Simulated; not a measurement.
# PbCs2Cl6, r2SCAN: a self-consistent calculation at fixed positions

Program: an electronic-structure code (development build), plane waves with its own PAW datasets. The cell is a slab in vacuum. It was generated, and needn't be a real material.

## Input

Lengths are in Å, energies in eV and positions fractional. Keys for the starting density, mixing and convergence are left out.

```yaml
crystal:
  lattice:
    - [7.17654, 0.0, 0.0]
    - [3.477335, -6.624934, 0.0]
    - [0.0, 0.0, 20.2687733]
  atoms:
    - { symbol: Pb, position: [0.126007, 0.190436, 0.49026724] }
    - { symbol: Cs, position: [0.490467, 0.487547, 0.57003464] }
    - { symbol: Cs, position: [0.834721, 0.83201, 0.4193643] }
    - { symbol: Cl, position: [0.468644, 0.988016, 0.5806357] }
    - { symbol: Cl, position: [0.961271, 0.456198, 0.56400827] }
    - { symbol: Cl, position: [0.814977, 0.323876, 0.41982245] }
    - { symbol: Cl, position: [0.319206, 0.821627, 0.42639694] }
    - { symbol: Cl, position: [0.324374, 0.333762, 0.42727948] }
    - { symbol: Cl, position: [0.951354, 0.028114, 0.56116568] }
kpoints:
  mp_grid: { grid: [3, 3, 1], shift: [0.5, 0.0, 0.0] }
magnetization:
  spin_polarized: false
scf:
  occupations: { method: fermi_dirac }
  lower_state_search: "off"
hamiltonian:
  pseudopotentials: { kind: paw }
  xc: r2scan
efield:
  axis: 3
  dipole_correction: true
basis:
  ecutwfc: 500
```

## Result

- Free energy: -29806.9470 eV per cell, -3311.8830 eV per atom (its zero depends on the PAW datasets)
- Energy extrapolated to zero smearing: -29806.9464 eV per cell
- Valence electrons: 74
- k-points at the start of the run: 5
- Spin: not polarised

Electrons near each atom are the smooth valence density's integral over a sphere (radii in Å: Pb 1.40, Cs 1.40, Cl 1.28). The spheres may overlap, only waves up to 11 Å⁻¹ are summed, and the values aren't ionic charges.

| Atom | Electrons |
|---|---|
| Pb 1 | 11.99 |
| Cs 2 | 6.68 |
| Cs 3 | 6.67 |
| Cl 4 | 6.13 |
| Cl 5 | 6.29 |
| Cl 6 | 6.23 |
| Cl 7 | 6.16 |
| Cl 8 | 6.19 |
| Cl 9 | 6.20 |

Long-wave Fourier components of the smooth valence density, as its integral over the cell times exp(-iG·r), in electrons:

| h k l | d, Å | Re | Im |
|---|---|---|---|
| 0 0 1 | 20.269 | -66.5 | -2.14 |
| 0 0 2 | 10.134 | 46.7 | 3.29 |
| 0 0 3 | 6.756 | -21.5 | -3.02 |
| 0 1 0 | 6.625 | 4.21 | -13.1 |
| 1 0 0 | 6.354 | 7.66 | -6.27 |
| 0 1 1 | 6.297 | -3.26 | 12.6 |
| 0 1 -1 | 6.297 | -4.68 | 13.0 |
| 1 1 0 | 6.266 | -2.08 | -12.1 |
| 1 0 1 | 6.063 | -8.31 | 4.35 |
| 1 0 -1 | 6.063 | -7.41 | 8.61 |
| 1 1 1 | 5.986 | 3.33 | 11.6 |
| 1 1 -1 | 5.986 | 0.86 | 12.0 |
| 0 1 2 | 5.545 | 2.35 | -11.5 |
| 0 1 -2 | 5.545 | 4.42 | -12.2 |

This state isn't known to be the ground state.
